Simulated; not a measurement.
# AgMoSe2, PBE: a self-consistent calculation at fixed positions

Program: an electronic-structure code (development build), plane waves with its own PAW datasets. The cell is a known structure type with other elements put in, then strained and with its atoms displaced. It was generated, and needn't be a real material.

## Input

Lengths are in Å, energies in eV and positions fractional. Keys for the starting density, mixing and convergence are left out.

```yaml
crystal:
  lattice:
    - [1.889598, 3.278735, 0.004516]
    - [-1.891925, 3.280079, 0.001911]
    - [-1.886202, 1.100852, 7.153814]
  atoms:
    - { symbol: Ag, position: [0.124241, 0.760387, 0.465336] }
    - { symbol: Mo, position: [0.985488, 0.946004, 0.009067] }
    - { symbol: Se, position: [0.286106, 0.476103, 0.800563] }
    - { symbol: Se, position: [0.759184, 0.493265, 0.214652] }
kpoints:
  mp_grid: { grid: [6, 6, 3], shift: [0.0, 0.0, 0.0] }
magnetization:
  spin_polarized: false
scf:
  occupations: { method: fermi_dirac }
  lower_state_search: "off"
hamiltonian:
  pseudopotentials: { kind: paw }
  xc: pbe
basis:
  ecutwfc: 420
```

## Result

- Free energy: -23484.6363 eV per cell, -5871.1591 eV per atom (its zero depends on the PAW datasets)
- Energy extrapolated to zero smearing: -23484.5633 eV per cell
- Valence electrons: 65
- k-points at the start of the run: 56
- Spin: not polarised

Electrons near each atom are the smooth valence density's integral over a sphere (radii in Å: Ag 1.40, Mo 1.40, Se 1.40). The spheres may overlap, only waves up to 11 Å⁻¹ are summed, and the values aren't ionic charges.

| Atom | Electrons |
|---|---|
| Ag 1 | 18.03 |
| Mo 2 | 12.53 |
| Se 3 | 15.20 |
| Se 4 | 15.18 |

Long-wave Fourier components of the smooth valence density, as its integral over the cell times exp(-iG·r), in electrons:

| h k l | d, Å | Re | Im |
|---|---|---|---|
| 0 0 1 | 7.154 | 3.16 | -4.84 |
| 0 0 2 | 3.577 | 1.18 | 6.88 |
| 1 1 0 | 3.241 | 18.2 | 12.3 |
| 0 1 1 | 3.239 | 5.07 | -11.0 |
| 1 0 0 | 3.239 | 15.8 | -8.30 |
| 1 1 1 | 3.138 | -21.4 | -5.54 |
| 0 1 0 | 3.134 | -13.8 | 13.5 |
| 1 0 -1 | 3.131 | -20.9 | 14.2 |
| 1 0 1 | 2.798 | 16.0 | 2.99 |
| 0 1 2 | 2.796 | 20.9 | 12.8 |
| 1 1 -1 | 2.796 | 15.9 | -2.39 |
| 1 1 2 | 2.608 | 0.19 | 13.9 |
| 0 1 -1 | 2.605 | -3.34 | -9.18 |
| 1 0 -2 | 2.601 | 1.67 | -8.79 |

This state isn't known to be the ground state.
